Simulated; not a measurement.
# Zn2In2S4, r2SCAN: a self-consistent calculation at fixed positions

Program: an electronic-structure code (development build), plane waves with its own PAW datasets. The cell is a known structure type with other elements put in, at an estimated volume. It was generated, and needn't be a real material.

## Input

Lengths are in Å, energies in eV and positions fractional. Keys for the starting density, mixing and convergence are left out.

```yaml
crystal:
  lattice:
    - [0.0, 5.525286, 0.0]
    - [5.525286, 0.0, 0.0]
    - [2.762643, 2.762643, -5.562301]
  atoms:
    - { symbol: Zn, position: [0.0, 0.0, 0.0] }
    - { symbol: Zn, position: [0.75, 0.25, 0.5] }
    - { symbol: In, position: [0.5, 0.5, 0.0] }
    - { symbol: In, position: [0.25, 0.75, 0.5] }
    - { symbol: S, position: [0.375, 0.339, 0.75] }
    - { symbol: S, position: [0.661, 0.125, 0.25] }
    - { symbol: S, position: [0.875, 0.911, 0.75] }
    - { symbol: S, position: [0.089, 0.625, 0.25] }
kpoints:
  mp_grid: { grid: [4, 4, 3], shift: [0.0, 0.0, 0.5] }
magnetization:
  spin_polarized: false
scf:
  occupations: { method: cold, width: 0.2519 }
  lower_state_search: "off"
hamiltonian:
  pseudopotentials: { kind: paw }
  xc: r2scan
basis:
  ecutwfc: 500
```

## Result

- Free energy: -21502.0523 eV per cell, -2687.7565 eV per atom (its zero depends on the PAW datasets)
- Energy extrapolated to zero smearing: -21502.0442 eV per cell
- Valence electrons: 74
- k-points at the start of the run: 17
- Spin: not polarised

Electrons near each atom are the smooth valence density's integral over a sphere (radii in Å: Zn 1.40, In 1.40, S 1.32). The spheres may overlap, only waves up to 11 Å⁻¹ are summed, and the values aren't ionic charges.

| Atom | Electrons |
|---|---|
| Zn 1 | 11.58 |
| Zn 2 | 11.58 |
| In 3 | 11.54 |
| In 4 | 11.54 |
| S 5 | 5.50 |
| S 6 | 5.50 |
| S 7 | 5.50 |
| S 8 | 5.50 |

Long-wave Fourier components of the smooth valence density, as its integral over the cell times exp(-iG·r), in electrons:

| h k l | d, Å | Re | Im |
|---|---|---|---|
| 0 1 0 | 4.949 | 1.41 | -1.41 |
| 0 1 1 | 4.949 | 1.41 | 1.41 |
| 1 0 0 | 4.949 | 1.41 | 1.41 |
| 1 0 1 | 4.949 | 1.41 | -1.41 |
| 1 1 0 | 3.197 | 33.3 | 11.5 |
| 1 1 2 | 3.197 | 33.3 | -11.5 |
| 1 -1 1 | 3.197 | 33.3 | 11.5 |
| 1 -1 -1 | 3.197 | 33.3 | -11.5 |
| 0 1 2 | 3.079 | -0.08 | 0.08 |
| 0 1 -1 | 3.079 | -0.08 | -0.08 |
| 1 0 2 | 3.079 | -0.08 | -0.08 |
| 1 0 -1 | 3.079 | -0.08 | 0.08 |
| 0 0 2 | 2.781 | 21.1 | 0.00 |
| 0 2 1 | 2.763 | 21.5 | 0.00 |

This state isn't known to be the ground state.
